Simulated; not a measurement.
# V2Br6, PBE0: a self-consistent calculation at fixed positions

Program: an electronic-structure code (development build), plane waves with its own PAW datasets. The cell is a known structure type with other elements put in, at an estimated volume. It was generated, and needn't be a real material.

## Input

Lengths are in Å, energies in eV and positions fractional. Keys for the starting density, mixing and convergence are left out.

```yaml
crystal:
  lattice:
    - [3.120553, 5.404951, 0.0]
    - [-3.120553, 5.404951, 0.0]
    - [-3.120553, 1.801647, 6.000264]
  atoms:
    - { symbol: V, position: [0.3333, 0.3334, 0.9999] }
    - { symbol: V, position: [0.6667, 0.6666, 0.0001] }
    - { symbol: Br, position: [0.078, 0.1773, 0.234] }
    - { symbol: Br, position: [0.7447, 0.844, 0.234] }
    - { symbol: Br, position: [0.4113, 0.5107, 0.234] }
    - { symbol: Br, position: [0.922, 0.8227, 0.766] }
    - { symbol: Br, position: [0.2553, 0.156, 0.766] }
    - { symbol: Br, position: [0.5887, 0.4893, 0.766] }
kpoints:
  mp_grid: { grid: [2, 2, 2], shift: [0, 0, 0] }
magnetization:
  spin_polarized: false
scf:
  occupations: { method: gaussian, width: 0.0631 }
hamiltonian:
  pseudopotentials: { kind: paw }
  xc: pbe0
basis:
  ecutwfc: 420
```

## Result

The hybrid ran on the mesh above. Its free energy and density were then corrected to a 4×4×3 mesh, by adding the change that a PBE run showed between the two meshes.

- Free energy: -22537.2623 eV per cell, -2817.1578 eV per atom (its zero depends on the PAW datasets)
- Valence electrons: 68
- k-points at the start of the run: 4
- Spin: not polarised

Electrons near each atom are the smooth valence density's integral over a sphere (radii in Å: V 1.40, Br 1.40). The spheres may overlap, only waves up to 11 Å⁻¹ are summed, and the values aren't ionic charges.

| Atom | Electrons |
|---|---|
| V 1 | 12.06 |
| V 2 | 12.06 |
| Br 3 | 6.14 |
| Br 4 | 6.14 |
| Br 5 | 6.14 |
| Br 6 | 6.14 |
| Br 7 | 6.14 |
| Br 8 | 6.14 |

Long-wave Fourier components of the smooth valence density, as its integral over the cell times exp(-iG·r), in electrons:

| h k l | d, Å | Re | Im |
|---|---|---|---|
| 0 0 1 | 6.000 | 25.9 | 0.00 |
| 1 0 0 | 5.177 | -10.8 | 0.00 |
| 0 1 1 | 5.177 | -10.8 | 0.00 |
| 1 1 0 | 5.177 | -10.8 | 0.00 |
| 0 1 0 | 4.634 | -10.3 | 0.00 |
| 1 0 -1 | 4.634 | -10.3 | 0.00 |
| 1 1 1 | 4.634 | -10.3 | 0.00 |
| 0 1 2 | 3.458 | -8.91 | 0.00 |
| 1 0 1 | 3.458 | -8.91 | 0.00 |
| 1 1 -1 | 3.458 | -8.91 | 0.00 |
| 1 -1 -1 | 3.121 | 7.74 | 0.00 |
| 1 2 1 | 3.121 | 7.74 | 0.00 |
| 2 1 0 | 3.121 | 7.74 | 0.00 |
| 0 0 2 | 3.000 | -0.13 | 0.00 |

This state isn't known to be the ground state.
